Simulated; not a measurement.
# TeK2ICl5, PBE: a self-consistent calculation at fixed positions

Program: an electronic-structure code (development build), plane waves with its own PAW datasets. The cell is a crystal's, with a point defect. It was generated, and needn't be a real material.

## Input

Lengths are in Å, energies in eV and positions fractional. Keys for the starting density, mixing and convergence are left out.

```yaml
crystal:
  lattice:
    - [0.026798, 7.311412, -0.040366]
    - [7.366803, 0.026798, 0.043475]
    - [3.666059, 3.697648, -5.157716]
  atoms:
    - { symbol: Te, position: [0.988404, 0.968249, 0.04131] }
    - { symbol: K, position: [0.249278, 0.745247, 0.524306] }
    - { symbol: K, position: [0.768396, 0.29228, 0.468736] }
    - { symbol: I, position: [0.254348, 0.243648, 0.513522] }
    - { symbol: Cl, position: [0.752745, 0.737271, 0.485196] }
    - { symbol: Cl, position: [0.265941, 0.282741, 0.973136] }
    - { symbol: Cl, position: [0.265454, 0.754785, 0.995261] }
    - { symbol: Cl, position: [0.762149, 0.748801, 0.025901] }
    - { symbol: Cl, position: [0.748385, 0.25045, 0.018185] }
kpoints:
  mp_grid: { grid: [3, 3, 4], shift: [0.0, 0.0, 0.5] }
magnetization:
  spin_polarized: false
scf:
  occupations: { method: fermi_dirac }
  lower_state_search: "off"
hamiltonian:
  pseudopotentials: { kind: paw }
  xc: pbe
total_charge: -1
basis:
  ecutwfc: 420
```

## Result

- Free energy: -22969.3943 eV per cell, -2552.1549 eV per atom (its zero depends on the PAW datasets)
- Energy extrapolated to zero smearing: -22969.3355 eV per cell
- Valence electrons: 87
- k-points at the start of the run: 18
- Spin: not polarised

Electrons near each atom are the smooth valence density's integral over a sphere (radii in Å: Te 1.40, K 1.40, I 1.40, Cl 1.28). The spheres may overlap, only waves up to 11 Å⁻¹ are summed, and the values aren't ionic charges.

| Atom | Electrons |
|---|---|
| Te 1 | 14.23 |
| K 2 | 7.79 |
| K 3 | 7.80 |
| I 4 | 15.23 |
| Cl 5 | 6.34 |
| Cl 6 | 6.21 |
| Cl 7 | 6.24 |
| Cl 8 | 6.28 |
| Cl 9 | 6.22 |

Long-wave Fourier components of the smooth valence density, as its integral over the cell times exp(-iG·r), in electrons:

| h k l | d, Å | Re | Im |
|---|---|---|---|
| 0 1 0 | 6.029 | 10.0 | -5.94 |
| 1 0 1 | 5.997 | 19.1 | 5.95 |
| 0 1 1 | 5.962 | 14.7 | 7.93 |
| 1 0 0 | 5.934 | 13.2 | -7.88 |
| 1 1 1 | 5.208 | 18.9 | 3.06 |
| 1 -1 0 | 5.170 | 18.4 | -3.55 |
| 0 0 1 | 5.159 | 1.61 | -3.33 |
| 0 2 1 | 3.683 | 20.4 | 2.49 |
| 1 -1 1 | 3.682 | 4.79 | -0.49 |
| 1 1 0 | 3.666 | 5.59 | 1.55 |
| 1 1 2 | 3.664 | 6.20 | -3.11 |
| 2 0 1 | 3.655 | 20.8 | -0.96 |
| 1 -1 -1 | 3.623 | 6.09 | 2.43 |
| 1 2 1 | 3.148 | 10.6 | -5.44 |

This state isn't known to be the ground state.
